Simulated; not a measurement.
# In5IrYb, r2SCAN +U: a self-consistent calculation at fixed positions

Program: an electronic-structure code (development build), plane waves with its own PAW datasets. The cell is strained, with displaced atoms. It was generated, and needn't be a real material.

## Input

Lengths are in Å, energies in eV and positions fractional. Keys for the starting density, mixing and convergence are left out.

```yaml
crystal:
  lattice:
    - [4.65564, 0.000185, 0.001957]
    - [0.000185, 4.639805, 0.000403]
    - [0.003135, 0.000646, 7.444938]
  atoms:
    - { symbol: In, position: [0.50925, 0.513575, 0.002026] }
    - { symbol: Ir, position: [0.997291, 0.011003, 0.499587] }
    - { symbol: In, position: [0.47451, 0.021052, 0.299263] }
    - { symbol: In, position: [0.039953, 0.505124, 0.30203] }
    - { symbol: In, position: [0.471873, 0.013342, 0.685882] }
    - { symbol: In, position: [0.009171, 0.482706, 0.704158] }
    - { symbol: Yb, position: [0.988557, 0.017883, 0.995001] }
kpoints:
  mp_grid: { grid: [4, 4, 3], shift: [0.0, 0.5, 0.0] }
magnetization:
  spin_polarized: true
scf:
  occupations: { method: gaussian, width: 0.024 }
hamiltonian:
  pseudopotentials: { kind: paw }
  xc: r2scan
  hubbard:
    projectors: all-electron-ortho-atomic
    sites:
      - { species: Ir, l: d, u_eff: 0.52 }
      - { species: Yb, l: f, u_eff: 5.04 }
basis:
  ecutwfc: 500
```

## Result

- Free energy: -53815.6775 eV per cell, -7687.9539 eV per atom (its zero depends on the PAW datasets)
- Energy extrapolated to zero smearing: -53815.6769 eV per cell
- Valence electrons: 106
- k-points at the start of the run: 24
- Spin: collinear, with every site's spin moment under 0.01 μB

Electrons near each atom are the smooth valence density's integral over a sphere (radii in Å: In 1.40, Ir 1.40, Yb 1.40). The spheres may overlap, only waves up to 11 Å⁻¹ are summed, and the values aren't ionic charges.

| Atom | Electrons |
|---|---|
| In 1 | 11.49 |
| Ir 2 | 16.11 |
| In 3 | 11.56 |
| In 4 | 11.54 |
| In 5 | 11.57 |
| In 6 | 11.55 |
| Yb 7 | 22.16 |

Long-wave Fourier components of the smooth valence density, as the integral over the cell of the density times exp(-iG·r), in electrons:

| h k l | d, Å | Re | Im |
|---|---|---|---|
| 0 0 1 | 7.445 | 3.17 | 0.27 |
| 1 0 0 | 4.656 | 23.5 | -4.17 |
| 0 1 0 | 4.640 | 23.4 | -5.26 |
| 1 0 1 | 3.949 | -3.71 | 5.03 |
| 1 0 -1 | 3.946 | -0.50 | 2.27 |
| 0 1 1 | 3.938 | -2.90 | 0.75 |
| 0 1 -1 | 3.937 | -4.64 | 0.03 |
| 0 0 2 | 3.723 | 11.4 | 0.31 |
| 1 1 0 | 3.287 | 3.98 | -1.59 |
| 1 -1 0 | 3.286 | 4.31 | 3.00 |
| 1 1 1 | 3.007 | 26.5 | -1.11 |
| 1 -1 1 | 3.007 | 23.3 | 3.34 |
| 1 -1 -1 | 3.006 | 23.4 | 2.53 |
| 1 1 -1 | 3.006 | 20.8 | -1.72 |

This state isn't known to be the ground state.
